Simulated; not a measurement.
# Hg2Ce2Cs2Se6, r2SCAN: a self-consistent calculation at fixed positions

Program: an electronic-structure code (development build), plane waves with its own PAW datasets. The cell matches entry 4313797 of the Crystallography Open Database, at 1.041 times its volume per atom.

## Input

Lengths are in Å, energies in eV and positions fractional. Keys for the starting density, mixing and convergence are left out.

```yaml
crystal:
  lattice:
    - [4.430341, 0.0, 0.0]
    - [2.21517, -7.988274, 0.0]
    - [0.0, 0.0, -11.467874]
  atoms:
    - { symbol: Hg, position: [0.45588, 0.08824, 0.75] }
    - { symbol: Hg, position: [0.54412, 0.91176, 0.25] }
    - { symbol: Ce, position: [0.0, 0.0, 0.0] }
    - { symbol: Ce, position: [0.0, 0.0, 0.5] }
    - { symbol: Cs, position: [0.74296, 0.51408, 0.75] }
    - { symbol: Cs, position: [0.25704, 0.48592, 0.25] }
    - { symbol: Se, position: [0.37457, 0.25086, 0.94952] }
    - { symbol: Se, position: [0.62543, 0.74914, 0.44952] }
    - { symbol: Se, position: [0.62543, 0.74914, 0.05048] }
    - { symbol: Se, position: [0.37457, 0.25086, 0.55048] }
    - { symbol: Se, position: [0.06201, 0.87598, 0.75] }
    - { symbol: Se, position: [0.93799, 0.12402, 0.25] }
kpoints:
  mp_grid: { grid: [4, 3, 2], shift: [0.0, 0.5, 0.5] }
magnetization:
  spin_polarized: false
scf:
  occupations: { method: cold, width: 0.2017 }
  lower_state_search: standard
hamiltonian:
  pseudopotentials: { kind: paw }
  xc: r2scan
basis:
  ecutwfc: 500
```

## Result

- Free energy: -85092.1908 eV per cell, -7091.0159 eV per atom (its zero depends on the PAW datasets)
- Energy extrapolated to zero smearing: -85092.1158 eV per cell
- Valence electrons: 178
- k-points at the start of the run: 7
- Spin: not polarised

Electrons near each atom are the smooth valence density's integral over a sphere (radii in Å: Hg 1.40, Ce 1.40, Cs 1.40, Se 1.40). The spheres may overlap, only waves up to 11 Å⁻¹ are summed, and the values aren't ionic charges.

| Atom | Electrons |
|---|---|
| Hg 1 | 18.60 |
| Hg 2 | 18.60 |
| Ce 3 | 9.22 |
| Ce 4 | 9.22 |
| Cs 5 | 6.68 |
| Cs 6 | 6.68 |
| Se 7 | 15.05 |
| Se 8 | 15.05 |
| Se 9 | 15.05 |
| Se 10 | 15.05 |
| Se 11 | 15.07 |
| Se 12 | 15.07 |

Long-wave Fourier components of the smooth valence density, as its integral over the cell times exp(-iG·r), in electrons:

| h k l | d, Å | Re | Im |
|---|---|---|---|
| 0 1 0 | 7.988 | 58.1 | 0.00 |
| 0 1 1 | 6.555 | 15.3 | 0.00 |
| 0 1 -1 | 6.555 | -15.3 | 0.00 |
| 0 0 2 | 5.734 | -12.1 | 0.00 |
| 0 1 2 | 4.658 | -20.9 | 0.00 |
| 0 1 -2 | 4.658 | -20.9 | 0.00 |
| 1 0 0 | 4.269 | -29.1 | 0.00 |
| 1 1 0 | 4.269 | -29.1 | 0.00 |
| 1 0 1 | 4.001 | 20.0 | 0.00 |
| 1 0 -1 | 4.001 | -20.0 | 0.00 |
| 1 1 1 | 4.001 | -20.0 | 0.00 |
| 1 1 -1 | 4.001 | 20.0 | 0.00 |
| 0 2 0 | 3.994 | -14.9 | 0.00 |
| 0 2 1 | 3.772 | 2.56 | 0.00 |

This state isn't known to be the ground state.
